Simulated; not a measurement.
# O8TaRb3, PBE: a self-consistent calculation at fixed positions

Program: an electronic-structure code (development build), plane waves with its own PAW datasets. The cell is disordered. It was generated, and needn't be a real material.

## Input

Lengths are in Å, energies in eV and positions fractional. Keys for the starting density, mixing and convergence are left out.

```yaml
crystal:
  lattice:
    - [6.44844, -0.385262, 0.022763]
    - [0.035192, 6.088849, 0.60172]
    - [0.1478, -0.073532, 5.586128]
  atoms:
    - { symbol: O, position: [0.486885, 0.496143, 0.864964] }
    - { symbol: O, position: [0.524974, 0.797709, 0.036391] }
    - { symbol: O, position: [0.585077, 0.269652, 0.722799] }
    - { symbol: O, position: [0.95908, 0.581764, 0.48746] }
    - { symbol: Ta, position: [0.011007, 0.113663, 0.258072] }
    - { symbol: Rb, position: [0.520572, 0.18607, 0.243193] }
    - { symbol: O, position: [0.369175, 0.455737, 0.584627] }
    - { symbol: O, position: [0.226881, 0.802099, 0.237914] }
    - { symbol: O, position: [0.760388, 0.816642, 0.392882] }
    - { symbol: O, position: [0.224536, 0.405211, 0.863882] }
    - { symbol: Rb, position: [0.878717, 0.597854, 0.005598] }
    - { symbol: Rb, position: [0.244136, 0.980856, 0.756324] }
kpoints:
  mp_grid: { grid: [3, 3, 3], shift: [0.0, 0.0, 0.0] }
magnetization:
  spin_polarized: false
scf:
  occupations: { method: fermi_dirac }
  lower_state_search: "off"
hamiltonian:
  pseudopotentials: { kind: paw }
  xc: pbe
basis:
  ecutwfc: 420
```

## Result

- Free energy: -24244.7598 eV per cell, -2020.3966 eV per atom (its zero depends on the PAW datasets)
- Energy extrapolated to zero smearing: -24244.5423 eV per cell
- Valence electrons: 88
- k-points at the start of the run: 14
- Spin: not polarised

Electrons near each atom are the smooth valence density's integral over a sphere (radii in Å: O 0.95, Ta 1.40, Rb 1.40). The spheres may overlap, only waves up to 11 Å⁻¹ are summed, and the values aren't ionic charges.

| Atom | Electrons |
|---|---|
| O 1 | 5.27 |
| O 2 | 5.28 |
| O 3 | 5.32 |
| O 4 | 5.22 |
| Ta 5 | 10.63 |
| Rb 6 | 7.53 |
| O 7 | 5.25 |
| O 8 | 5.28 |
| O 9 | 5.27 |
| O 10 | 5.34 |
| Rb 11 | 7.54 |
| Rb 12 | 7.54 |

Long-wave Fourier components of the smooth valence density, as the integral over the cell of the density times exp(-iG·r), in electrons:

| h k l | d, Å | Re | Im |
|---|---|---|---|
| 1 0 0 | 6.447 | -3.26 | -6.87 |
| 0 1 0 | 6.087 | -3.29 | 0.00 |
| 0 0 1 | 5.565 | 4.40 | -4.58 |
| 1 -1 0 | 4.555 | 7.71 | -8.11 |
| 1 1 0 | 4.307 | -0.22 | 3.71 |
| 0 1 1 | 4.298 | 3.58 | -13.4 |
| 1 0 1 | 4.288 | 2.21 | -14.1 |
| 1 0 -1 | 4.141 | -13.4 | 10.2 |
| 0 1 -1 | 3.939 | -7.67 | 17.8 |
| 1 -1 -1 | 3.596 | -5.71 | -0.30 |
| 1 1 1 | 3.556 | -5.13 | -8.78 |
| 1 -1 1 | 3.457 | 2.96 | 5.62 |
| 1 1 -1 | 3.273 | 4.30 | -9.46 |
| 2 0 0 | 3.223 | 8.28 | 1.75 |

This state isn't known to be the ground state.
